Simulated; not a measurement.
# PTiSi2O6, r2SCAN: a self-consistent calculation at fixed positions

Program: an electronic-structure code (development build), plane waves with its own PAW datasets. The cell is a known structure type with other elements put in, at an estimated volume. It was generated, and needn't be a real material.

## Input

Lengths are in Å, energies in eV and positions fractional. Keys for the starting density, mixing and convergence are left out.

```yaml
crystal:
  lattice:
    - [2.51266, 4.352055, 0.0]
    - [-2.51266, 4.352055, 0.0]
    - [-2.51266, 1.450682, 5.466714]
  atoms:
    - { symbol: P, position: [0.0, 0.0, 0.0] }
    - { symbol: Ti, position: [0.5, 0.0, 0.5] }
    - { symbol: Si, position: [0.7658, 0.4684, 0.2974] }
    - { symbol: Si, position: [0.2342, 0.5316, 0.7026] }
    - { symbol: O, position: [0.0767, 0.2869, 0.2905] }
    - { symbol: O, position: [0.6364, 0.7862, 0.2905] }
    - { symbol: O, position: [0.5774, 0.3459, 0.2905] }
    - { symbol: O, position: [0.9233, 0.7131, 0.7095] }
    - { symbol: O, position: [0.3636, 0.2138, 0.7095] }
    - { symbol: O, position: [0.4226, 0.6541, 0.7095] }
kpoints:
  mp_grid: { grid: [4, 5, 4], shift: [0.0, 0.5, 0.5] }
magnetization:
  spin_polarized: false
scf:
  occupations: { method: cold, width: 0.0318 }
  lower_state_search: "off"
hamiltonian:
  pseudopotentials: { kind: paw }
  xc: r2scan
basis:
  ecutwfc: 500
```

## Result

- Free energy: -7947.6833 eV per cell, -794.7683 eV per atom (its zero depends on the PAW datasets)
- Energy extrapolated to zero smearing: -7947.6830 eV per cell
- Valence electrons: 61
- k-points at the start of the run: 40
- Spin: not polarised

Electrons near each atom are the smooth valence density's integral over a sphere (radii in Å: P 1.39, Ti 1.40, Si 1.40, O 0.95). The spheres may overlap, only waves up to 11 Å⁻¹ are summed, and the values aren't ionic charges.

| Atom | Electrons |
|---|---|
| P 1 | 3.78 |
| Ti 2 | 12.12 |
| Si 3 | 10.38 |
| Si 4 | 10.38 |
| O 5 | 6.10 |
| O 6 | 6.10 |
| O 7 | 6.10 |
| O 8 | 6.10 |
| O 9 | 6.10 |
| O 10 | 6.10 |

Long-wave Fourier components of the smooth valence density, as its integral over the cell times exp(-iG·r), in electrons:

| h k l | d, Å | Re | Im |
|---|---|---|---|
| 0 0 1 | 5.467 | -16.1 | 0.00 |
| 0 1 1 | 4.207 | -12.4 | 0.00 |
| 1 1 0 | 4.207 | -12.4 | 0.00 |
| 1 0 0 | 4.207 | -12.4 | 0.00 |
| 1 1 1 | 3.844 | 1.93 | 0.00 |
| 1 0 -1 | 3.844 | 1.95 | 0.00 |
| 0 1 0 | 3.844 | 1.94 | 0.00 |
| 0 1 2 | 2.984 | 18.7 | 0.00 |
| 1 0 1 | 2.984 | 18.7 | 0.00 |
| 1 1 -1 | 2.984 | 18.7 | 0.00 |
| 0 0 2 | 2.733 | -16.3 | 0.00 |
| 1 0 -2 | 2.619 | 3.30 | 0.00 |
| 1 1 2 | 2.619 | 3.29 | 0.00 |
| 0 1 -1 | 2.619 | 3.29 | 0.00 |

This state isn't known to be the ground state.
